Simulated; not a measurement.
# Sr2F8Cu2, r2SCAN: a self-consistent calculation at fixed positions

Program: an electronic-structure code (development build), plane waves with its own PAW datasets. The cell matches entry 1534089 of the Crystallography Open Database, at 1.026 times its volume per atom.

## Input

Lengths are in Å, energies in eV and positions fractional. Keys for the starting density, mixing and convergence are left out.

```yaml
crystal:
  lattice:
    - [0.0, 5.691629, 0.0]
    - [5.691629, 0.0, 0.0]
    - [2.845814, 2.845814, -5.381983]
  atoms:
    - { symbol: Sr, position: [0.25, 0.25, 0.5] }
    - { symbol: Sr, position: [0.75, 0.75, 0.5] }
    - { symbol: F, position: [0.7878, 0.2878, 0.754] }
    - { symbol: F, position: [0.2878, 0.4582, 0.754] }
    - { symbol: F, position: [0.4582, 0.9582, 0.754] }
    - { symbol: F, position: [0.9582, 0.7878, 0.754] }
    - { symbol: F, position: [0.7122, 0.5418, 0.246] }
    - { symbol: F, position: [0.2122, 0.7122, 0.246] }
    - { symbol: F, position: [0.0418, 0.2122, 0.246] }
    - { symbol: F, position: [0.5418, 0.0418, 0.246] }
    - { symbol: Cu, position: [0.5, 0.0, 0.0] }
    - { symbol: Cu, position: [0.0, 0.5, 0.0] }
kpoints:
  mp_grid: { grid: [4, 4, 4], shift: [0.0, 0.0, 0.5] }
magnetization:
  spin_polarized: false
scf:
  occupations: { method: fermi_dirac, width: 0.0103 }
  lower_state_search: "off"
hamiltonian:
  pseudopotentials: { kind: paw }
  xc: r2scan
basis:
  ecutwfc: 500
```

## Result

- Free energy: -26862.8567 eV per cell, -2238.5714 eV per atom (its zero depends on the PAW datasets)
- Energy extrapolated to zero smearing: -26862.8513 eV per cell
- Valence electrons: 114
- k-points at the start of the run: 11
- Spin: not polarised

Electrons near each atom are the smooth valence density's integral over a sphere (radii in Å: Sr 1.40, F 0.96, Cu 1.40). The spheres may overlap, only waves up to 11 Å⁻¹ are summed, and the values aren't ionic charges.

| Atom | Electrons |
|---|---|
| Sr 1 | 7.97 |
| Sr 2 | 7.97 |
| F 3 | 6.75 |
| F 4 | 6.75 |
| F 5 | 6.75 |
| F 6 | 6.75 |
| F 7 | 6.75 |
| F 8 | 6.75 |
| F 9 | 6.75 |
| F 10 | 6.75 |
| Cu 11 | 19.14 |
| Cu 12 | 19.14 |

Long-wave Fourier components of the smooth valence density, as its integral over the cell times exp(-iG·r), in electrons:

| h k l | d, Å | Re | Im |
|---|---|---|---|
| 0 0 1 | 5.382 | 20.7 | 0.00 |
| 1 -1 0 | 4.025 | -32.6 | 0.00 |
| 1 1 1 | 4.025 | -32.6 | 0.00 |
| 1 -1 1 | 3.223 | -40.0 | 0.00 |
| 1 -1 -1 | 3.223 | -40.0 | 0.00 |
| 1 1 2 | 3.223 | -40.0 | 0.00 |
| 1 1 0 | 3.223 | -40.0 | 0.00 |
| 0 2 1 | 2.846 | 16.2 | 0.00 |
| 2 0 1 | 2.846 | 16.2 | 0.00 |
| 0 0 2 | 2.691 | -5.84 | 0.00 |
| 0 2 2 | 2.516 | 18.5 | 0.00 |
| 2 0 2 | 2.516 | 18.5 | 0.00 |
| 0 2 0 | 2.516 | 18.5 | 0.00 |
| 2 0 0 | 2.516 | 18.5 | 0.00 |

This state isn't known to be the ground state.
